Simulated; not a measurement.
# CrCa, PBE: a self-consistent calculation at fixed positions

Program: an electronic-structure code (development build), plane waves with its own PAW datasets. The cell is a known structure type with other elements put in, at an estimated volume. It was generated, and needn't be a real material.

## Input

Lengths are in Å, energies in eV and positions fractional. Keys for the starting density, mixing and convergence are left out.

```yaml
crystal:
  lattice:
    - [3.431755, 0.0, 0.0]
    - [0.0, 3.431755, 0.0]
    - [0.0, 0.0, 3.431755]
  atoms:
    - { symbol: Cr, position: [0.0, 0.0, 0.0] }
    - { symbol: Ca, position: [0.5, 0.5, 0.5] }
kpoints:
  mp_grid: { grid: [5, 5, 5], shift: [0.5, 0.5, 0.5] }
magnetization:
  spin_polarized: false
scf:
  occupations: { method: fermi_dirac, width: 0.1222 }
  lower_state_search: "off"
hamiltonian:
  pseudopotentials: { kind: paw }
  xc: pbe
basis:
  ecutwfc: 420
```

## Result

- Free energy: -5191.6409 eV per cell, -2595.8204 eV per atom (its zero depends on the PAW datasets)
- Energy extrapolated to zero smearing: -5191.4798 eV per cell
- Valence electrons: 24
- k-points at the start of the run: 10
- Spin: not polarised

Electrons near each atom are the smooth valence density's integral over a sphere (radii in Å: Cr 1.40, Ca 1.40). The spheres may overlap, only waves up to 11 Å⁻¹ are summed, and the values aren't ionic charges.

| Atom | Electrons |
|---|---|
| Cr 1 | 13.05 |
| Ca 2 | 8.72 |

Long-wave Fourier components of the smooth valence density, as its integral over the cell times exp(-iG·r), in electrons:

| h k l | d, Å | Re | Im |
|---|---|---|---|
| 0 0 1 | 3.432 | 3.89 | 0.00 |
| 0 1 0 | 3.432 | 3.89 | 0.00 |
| 1 0 0 | 3.432 | 3.89 | 0.00 |
| 0 1 1 | 2.427 | 12.5 | 0.00 |
| 0 1 -1 | 2.427 | 12.5 | 0.00 |
| 1 0 1 | 2.427 | 12.5 | 0.00 |
| 1 0 -1 | 2.427 | 12.5 | 0.00 |
| 1 1 0 | 2.427 | 12.5 | 0.00 |
| 1 -1 0 | 2.427 | 12.5 | 0.00 |
| 1 1 1 | 1.981 | 2.96 | 0.00 |
| 1 1 -1 | 1.981 | 2.96 | 0.00 |
| 1 -1 1 | 1.981 | 2.96 | 0.00 |
| 1 -1 -1 | 1.981 | 2.96 | 0.00 |
| 0 0 2 | 1.716 | 8.37 | 0.00 |

This state isn't known to be the ground state.
